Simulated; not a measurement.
# Ga2Ru2, r2SCAN: a self-consistent calculation at fixed positions

Program: an electronic-structure code (development build), plane waves with its own PAW datasets. The cell is a slab in vacuum. It was generated, and needn't be a real material.

## Input

Lengths are in Å, energies in eV and positions fractional. Keys for the starting density, mixing and convergence are left out.

```yaml
crystal:
  lattice:
    - [2.987304, 0.0, 0.0]
    - [0.088936, 3.09182, 0.0]
    - [0.0, 0.0, 15.861258]
  atoms:
    - { symbol: Ga, position: [0.008544, 0.002646, 0.04803], spin: 0.0 }
    - { symbol: Ga, position: [0.002991, 0.974239, 0.231191], spin: 0.0 }
    - { symbol: Ru, position: [0.472148, 0.50915, 0.141822], spin: 2.0 }
    - { symbol: Ru, position: [0.461239, 0.478026, 0.327517], spin: -2.0 }
kpoints:
  mp_grid: { grid: [6, 6, 1], shift: [0.5, 0.5, 0.0] }
magnetization:
  spin_polarized: true
scf:
  occupations: { method: fermi_dirac, width: 0.015 }
hamiltonian:
  pseudopotentials: { kind: paw }
  xc: r2scan
basis:
  ecutwfc: 500
```

## Result

- Free energy: -19360.0624 eV per cell, -4840.0156 eV per atom (its zero depends on the PAW datasets)
- Energy extrapolated to zero smearing: -19360.0612 eV per cell
- Valence electrons: 58
- k-points at the start of the run: 18
- Spin: collinear
- Total spin moment of the cell: about -1.3 μB

Electrons near each atom are the smooth valence density's integral over a sphere (radii in Å: Ga 1.40, Ru 1.40). The spheres may overlap, only waves up to 11 Å⁻¹ are summed, and the values aren't ionic charges. The spin moments are the program's own, from other spheres that don't overlap.

| Atom | Electrons | Spin moment, μB |
|---|---|---|
| Ga 1 | 12.03 | 0.06 |
| Ga 2 | 12.51 | 0.03 |
| Ru 3 | 15.40 | -0.06 |
| Ru 4 | 14.90 | -1.30 |

Long-wave Fourier components of the smooth valence density, as the integral over the cell of the density times exp(-iG·r), in electrons:

| h k l | d, Å | Re | Im |
|---|---|---|---|
| 0 0 1 | 15.861 | 16.2 | -42.6 |
| 0 0 2 | 7.931 | -13.3 | -12.1 |
| 0 0 3 | 5.287 | 4.34 | -2.86 |
| 0 0 4 | 3.965 | -2.27 | -11.2 |
| 0 0 5 | 3.172 | -3.51 | 0.40 |
| 0 1 0 | 3.092 | -1.41 | 0.58 |
| 0 1 1 | 3.035 | 8.68 | 5.43 |
| 0 1 -1 | 3.035 | 7.29 | -3.41 |
| 1 0 0 | 2.986 | -0.74 | -4.69 |
| 1 0 1 | 2.934 | 4.22 | 3.28 |
| 1 0 -1 | 2.934 | 11.5 | -4.26 |
| 0 1 2 | 2.881 | 7.74 | -6.41 |
| 0 1 -2 | 2.881 | 4.07 | 4.60 |
| 1 0 2 | 2.795 | 5.37 | -4.09 |

This state isn't known to be the ground state.
